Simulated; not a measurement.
# Hf4AuB4, r2SCAN: a self-consistent calculation at fixed positions

Program: an electronic-structure code (development build), plane waves with its own PAW datasets. The cell is a known structure type with other elements put in, at an estimated volume. It was generated, and needn't be a real material.

## Input

Lengths are in Å, energies in eV and positions fractional. Keys for the starting density, mixing and convergence are left out.

```yaml
crystal:
  lattice:
    - [0.0, 3.521998, 0.0]
    - [4.552777, -1.760999, 0.0]
    - [-1.784771, 1.760999, -7.641537]
  atoms:
    - { symbol: Hf, position: [0.10824, 0.83548, 0.619] }
    - { symbol: Hf, position: [0.89176, 0.16452, 0.381] }
    - { symbol: Hf, position: [0.75394, 0.34985, 0.84197] }
    - { symbol: Hf, position: [0.24606, 0.65015, 0.15803] }
    - { symbol: Au, position: [0.0, 0.0, 0.0] }
    - { symbol: B, position: [0.384, 0.3815, 0.6135] }
    - { symbol: B, position: [0.616, 0.6185, 0.3865] }
    - { symbol: B, position: [0.4622, 0.7747, 0.8503] }
    - { symbol: B, position: [0.5378, 0.2253, 0.1497] }
kpoints:
  mp_grid: { grid: [6, 4, 3], shift: [0.5, 0.0, 0.0] }
magnetization:
  spin_polarized: false
scf:
  occupations: { method: gaussian, width: 0.1006 }
  lower_state_search: "off"
hamiltonian:
  pseudopotentials: { kind: paw }
  xc: r2scan
basis:
  ecutwfc: 500
```

## Result

- Free energy: -76726.2064 eV per cell, -8525.1340 eV per atom (its zero depends on the PAW datasets)
- Energy extrapolated to zero smearing: -76726.1950 eV per cell
- Valence electrons: 135
- k-points at the start of the run: 36
- Spin: not polarised

Electrons near each atom are the smooth valence density's integral over a sphere (radii in Å: Hf 1.40, Au 1.40, B 1.15). The spheres may overlap, only waves up to 11 Å⁻¹ are summed, and the values aren't ionic charges.

| Atom | Electrons |
|---|---|
| Hf 1 | 24.06 |
| Hf 2 | 24.06 |
| Hf 3 | 24.13 |
| Hf 4 | 24.13 |
| Au 5 | 18.49 |
| B 6 | 2.73 |
| B 7 | 2.73 |
| B 8 | 2.90 |
| B 9 | 2.90 |

Long-wave Fourier components of the smooth valence density, as its integral over the cell times exp(-iG·r), in electrons:

| h k l | d, Å | Re | Im |
|---|---|---|---|
| 0 0 1 | 7.641 | 7.50 | 0.00 |
| 0 1 0 | 4.434 | 9.33 | 0.00 |
| 0 1 -1 | 4.281 | -14.3 | 0.00 |
| 0 0 2 | 3.821 | 0.19 | 0.00 |
| 0 1 1 | 3.504 | -8.79 | 0.00 |
| 0 1 -2 | 3.288 | -31.6 | 0.00 |
| 1 0 0 | 3.257 | 36.5 | 0.00 |
| 1 -1 1 | 3.257 | 36.5 | 0.00 |
| 1 0 1 | 3.147 | -20.7 | 0.00 |
| 1 -1 0 | 3.147 | -20.7 | 0.00 |
| 1 0 -1 | 2.865 | 4.55 | 0.00 |
| 1 -1 2 | 2.865 | 4.55 | 0.00 |
| 1 0 2 | 2.654 | -37.6 | 0.00 |
| 1 -1 -1 | 2.654 | -37.6 | 0.00 |

This state isn't known to be the ground state.
